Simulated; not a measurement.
# NaCl3, PBE: a self-consistent calculation at fixed positions

Program: an electronic-structure code (development build), plane waves with its own PAW datasets. The system is an isolated atom, molecule or cluster in a periodic box.

## Input

Lengths are in Å, energies in eV and positions fractional. Keys for the starting density, mixing and convergence are left out.

```yaml
crystal:
  lattice:
    - [16.34842, 0.0, 0.0]
    - [0.0, 16.34842, 0.0]
    - [0.0, 0.0, 16.34842]
  atoms:
    - { symbol: Na, position: [0.5, 0.5, 0.5] }
    - { symbol: Cl, position: [0.657585778, 0.5, 0.564738887] }
    - { symbol: Cl, position: [0.421207111, 0.636473287, 0.564738887] }
    - { symbol: Cl, position: [0.421207111, 0.363526713, 0.564738887] }
kpoints:
  mp_grid: { grid: [1, 1, 1], shift: [0.0, 0.0, 0.0] }
magnetization:
  spin_polarized: false
scf:
  occupations: { method: gaussian, width: 0.0541 }
  lower_state_search: "off"
hamiltonian:
  pseudopotentials: { kind: paw }
  xc: pbe
basis:
  ecutwfc: 420
```

## Result

- Free energy: -4724.7441 eV per cell, -1181.1860 eV per atom (its zero depends on the PAW datasets)
- Energy extrapolated to zero smearing: -4724.6976 eV per cell
- Valence electrons: 30
- k-points at the start of the run: 1
- Spin: not polarised

Electrons near each atom are the smooth valence density's integral over a sphere (radii in Å: Na 1.40, Cl 1.28). The spheres may overlap, only waves up to 11 Å⁻¹ are summed, and the values aren't ionic charges.

| Atom | Electrons |
|---|---|
| Na 1 | 8.16 |
| Cl 2 | 5.95 |
| Cl 3 | 5.95 |
| Cl 4 | 5.95 |

Long-wave Fourier components of the smooth valence density, as its integral over the cell times exp(-iG·r), in electrons:

| h k l | d, Å | Re | Im |
|---|---|---|---|
| 0 0 1 | 16.348 | -27.7 | 8.35 |
| 0 1 0 | 16.348 | -24.5 | 0.00 |
| 1 0 0 | 16.348 | -24.5 | -0.80 |
| 0 1 1 | 11.560 | 22.8 | -6.28 |
| 0 1 -1 | 11.560 | 22.8 | 6.28 |
| 1 0 1 | 11.560 | 23.1 | -5.56 |
| 1 0 -1 | 11.560 | 22.4 | 6.99 |
| 1 1 0 | 11.560 | 19.9 | -1.46 |
| 1 -1 0 | 11.560 | 19.9 | -1.46 |
| 1 1 1 | 9.439 | -18.0 | 5.82 |
| 1 1 -1 | 9.439 | -19.2 | -3.21 |
| 1 -1 1 | 9.439 | -18.0 | 5.82 |
| 1 -1 -1 | 9.439 | -19.2 | -3.21 |
| 0 0 2 | 8.174 | 21.5 | -14.2 |

This state isn't known to be the ground state.
